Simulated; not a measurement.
# Te8Zr8, PBE: a self-consistent calculation at fixed positions

Program: an electronic-structure code (development build), plane waves with its own PAW datasets. The cell is strained, with displaced atoms. It was generated, and needn't be a real material.

## Input

Lengths are in Å, energies in eV and positions fractional. Keys for the starting density, mixing and convergence are left out.

```yaml
crystal:
  lattice:
    - [7.382717, 3.861378, -0.188027]
    - [0.165429, 7.398613, 0.017811]
    - [-0.184994, 0.016392, 7.23696]
  atoms:
    - { symbol: Te, position: [0.704959, 0.269469, 0.430673] }
    - { symbol: Te, position: [0.716608, 0.764319, 0.434134] }
    - { symbol: Te, position: [0.781404, 0.49998, 0.929263] }
    - { symbol: Te, position: [0.802296, 0.982502, 0.931235] }
    - { symbol: Te, position: [0.204691, 0.0132, 0.078205] }
    - { symbol: Te, position: [0.210766, 0.517104, 0.075362] }
    - { symbol: Te, position: [0.29146, 0.243882, 0.574638] }
    - { symbol: Te, position: [0.287392, 0.723728, 0.562126] }
    - { symbol: Zr, position: [0.011816, 0.114706, 0.684353] }
    - { symbol: Zr, position: [0.003704, 0.62755, 0.682636] }
    - { symbol: Zr, position: [0.486446, 0.133542, 0.188517] }
    - { symbol: Zr, position: [0.493441, 0.618315, 0.186762] }
    - { symbol: Zr, position: [0.503473, 0.37228, 0.81834] }
    - { symbol: Zr, position: [0.511509, 0.86047, 0.819311] }
    - { symbol: Zr, position: [0.992755, 0.375279, 0.297978] }
    - { symbol: Zr, position: [0.004846, 0.858285, 0.304432] }
kpoints:
  mp_grid: { grid: [3, 3, 3], shift: [0.5, 0.0, 0.5] }
magnetization:
  spin_polarized: false
scf:
  occupations: { method: fermi_dirac }
  lower_state_search: "off"
hamiltonian:
  pseudopotentials: { kind: paw }
  xc: pbe
basis:
  ecutwfc: 420
```

## Result

- Free energy: -89323.0572 eV per cell, -5582.6911 eV per atom (its zero depends on the PAW datasets)
- Energy extrapolated to zero smearing: -89322.9364 eV per cell
- Valence electrons: 224
- k-points at the start of the run: 14
- Spin: not polarised

Electrons near each atom are the smooth valence density's integral over a sphere (radii in Å: Te 1.40, Zr 1.40). The spheres may overlap, only waves up to 11 Å⁻¹ are summed, and the values aren't ionic charges.

| Atom | Electrons |
|---|---|
| Te 1 | 14.28 |
| Te 2 | 14.31 |
| Te 3 | 14.35 |
| Te 4 | 14.28 |
| Te 5 | 14.30 |
| Te 6 | 14.36 |
| Te 7 | 14.29 |
| Te 8 | 14.33 |
| Zr 9 | 10.01 |
| Zr 10 | 10.11 |
| Zr 11 | 10.05 |
| Zr 12 | 10.10 |
| Zr 13 | 10.08 |
| Zr 14 | 10.08 |
| Zr 15 | 10.03 |
| Zr 16 | 10.11 |

Long-wave Fourier components of the smooth valence density, as the integral over the cell of the density times exp(-iG·r), in electrons:

| h k l | d, Å | Re | Im |
|---|---|---|---|
| 1 0 0 | 7.287 | 0.96 | -1.24 |
| 0 0 1 | 7.229 | 0.83 | -2.10 |
| 1 1 0 | 6.716 | 1.92 | 3.45 |
| 0 1 0 | 6.477 | -3.76 | 2.89 |
| 1 0 -1 | 5.273 | -2.20 | 1.40 |
| 1 0 1 | 5.002 | -6.52 | -0.08 |
| 1 1 -1 | 4.966 | 0.76 | -1.44 |
| 0 1 1 | 4.895 | 0.54 | 0.99 |
| 1 1 1 | 4.876 | 0.24 | -3.36 |
| 0 1 -1 | 4.756 | 1.75 | -0.08 |
| 2 1 0 | 4.146 | 2.25 | -1.31 |
| 1 -1 0 | 3.979 | 4.85 | -2.77 |
| 1 2 0 | 3.696 | 5.26 | -0.50 |
| 2 1 -1 | 3.662 | 2.10 | 0.05 |

This state isn't known to be the ground state.
